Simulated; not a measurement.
# In, r2SCAN: a self-consistent calculation at fixed positions

Program: an electronic-structure code (development build), plane waves with its own PAW datasets. The cell matches entry 9017524 of the Crystallography Open Database, at 0.963 times its volume per atom.

## Input

Lengths are in Å, energies in eV and positions fractional. Keys for the starting density, mixing and convergence are left out.

```yaml
crystal:
  lattice:
    - [-1.6059359, 1.6059359, 2.44203578]
    - [1.6059359, -1.6059359, 2.44203578]
    - [1.6059359, 1.6059359, -2.44203578]
  atoms:
    - { symbol: In, position: [0.0, 0.0, 0.0] }
kpoints:
  mp_grid: { grid: [7, 7, 8], shift: [0.5, 0.5, 0.5] }
magnetization:
  spin_polarized: false
scf:
  occupations: { method: fermi_dirac }
  lower_state_search: "off"
hamiltonian:
  pseudopotentials: { kind: paw }
  xc: r2scan
basis:
  ecutwfc: 500
```

## Result

- Free energy: -5611.8200 eV per cell, -5611.8200 eV per atom (its zero depends on the PAW datasets)
- Energy extrapolated to zero smearing: -5611.8129 eV per cell
- Valence electrons: 13
- k-points at the start of the run: 112
- Spin: not polarised

Electrons near each atom are the smooth valence density's integral over a sphere (radii in Å: In 1.40). The spheres may overlap, only waves up to 11 Å⁻¹ are summed, and the values aren't ionic charges.

| Atom | Electrons |
|---|---|
| In 1 | 11.40 |

Long-wave Fourier components of the smooth valence density, as its integral over the cell times exp(-iG·r), in electrons:

| h k l | d, Å | Re | Im |
|---|---|---|---|
| 0 1 0 | 2.684 | 6.79 | 0.00 |
| 0 1 -1 | 2.684 | 6.79 | 0.00 |
| 1 0 0 | 2.684 | 6.79 | 0.00 |
| 1 0 -1 | 2.684 | 6.79 | 0.00 |
| 1 1 -1 | 2.442 | 6.14 | 0.00 |
| 0 0 1 | 2.271 | 5.60 | 0.00 |
| 1 -1 0 | 2.271 | 5.60 | 0.00 |
| 0 2 -1 | 1.663 | 3.52 | 0.00 |
| 1 1 0 | 1.663 | 3.52 | 0.00 |
| 1 1 -2 | 1.663 | 3.52 | 0.00 |
| 2 0 -1 | 1.663 | 3.52 | 0.00 |
| 1 -1 1 | 1.606 | 3.30 | 0.00 |
| 1 -1 -1 | 1.606 | 3.30 | 0.00 |
| 1 2 -2 | 1.452 | 2.64 | 0.00 |

This state isn't known to be the ground state.
